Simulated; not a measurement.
# Sb3Lu, revPBE: a self-consistent calculation at fixed positions

Program: an electronic-structure code (development build), plane waves with its own PAW datasets. The cell is a known structure type with other elements put in, at an estimated volume, with no exact symmetry. It was generated, and needn't be a real material.

## Input

Lengths are in Å, energies in eV and positions fractional. Keys for the starting density, mixing and convergence are left out.

```yaml
crystal:
  lattice:
    - [4.34835817, -0.02524978, -0.01196344]
    - [-0.02524978, 4.4066708, 0.02692218]
    - [-0.01196344, 0.02692218, 4.36976264]
  atoms:
    - { symbol: Sb, position: [0.056719, 0.533289, 0.452129] }
    - { symbol: Sb, position: [0.409027, 0.005575, 0.497742] }
    - { symbol: Sb, position: [0.457554, 0.438002, 0.998007] }
    - { symbol: Lu, position: [0.013932, 0.979066, 0.982492] }
kpoints:
  mp_grid: { grid: [4, 4, 4], shift: [0.0, 0.5, 0.0] }
magnetization:
  spin_polarized: false
scf:
  occupations: { method: fermi_dirac }
  lower_state_search: "off"
hamiltonian:
  pseudopotentials: { kind: paw }
  xc: revpbe
basis:
  ecutwfc: 420
```

## Result

- Free energy: -34210.1114 eV per cell, -8552.5278 eV per atom (its zero depends on the PAW datasets)
- Energy extrapolated to zero smearing: -34210.0761 eV per cell
- Valence electrons: 70
- k-points at the start of the run: 32
- Spin: not polarised

Electrons near each atom are the smooth valence density's integral over a sphere (radii in Å: Sb 1.40, Lu 1.40). The spheres may overlap, only waves up to 11 Å⁻¹ are summed, and the values aren't ionic charges.

| Atom | Electrons |
|---|---|
| Sb 1 | 13.50 |
| Sb 2 | 13.52 |
| Sb 3 | 13.42 |
| Lu 4 | 23.23 |

Long-wave Fourier components of the smooth valence density, as its integral over the cell times exp(-iG·r), in electrons:

| h k l | d, Å | Re | Im |
|---|---|---|---|
| 0 1 0 | 4.406 | 10.0 | 0.34 |
| 0 0 1 | 4.370 | 9.50 | -1.14 |
| 1 0 0 | 4.348 | 10.5 | -14.9 |
| 0 1 1 | 3.122 | 8.55 | 1.61 |
| 1 -1 0 | 3.113 | 9.64 | -8.91 |
| 1 0 -1 | 3.090 | 8.80 | 4.57 |
| 0 1 -1 | 3.084 | 7.78 | -6.97 |
| 1 1 0 | 3.077 | 9.09 | 6.42 |
| 1 0 1 | 3.074 | 7.21 | 3.30 |
| 1 -1 -1 | 2.550 | 35.5 | -5.11 |
| 1 1 1 | 2.522 | 34.9 | 8.99 |
| 1 -1 1 | 2.520 | 36.4 | 3.02 |
| 1 1 -1 | 2.510 | 32.6 | 1.51 |
| 0 2 0 | 2.203 | 30.5 | 5.02 |

This state isn't known to be the ground state.
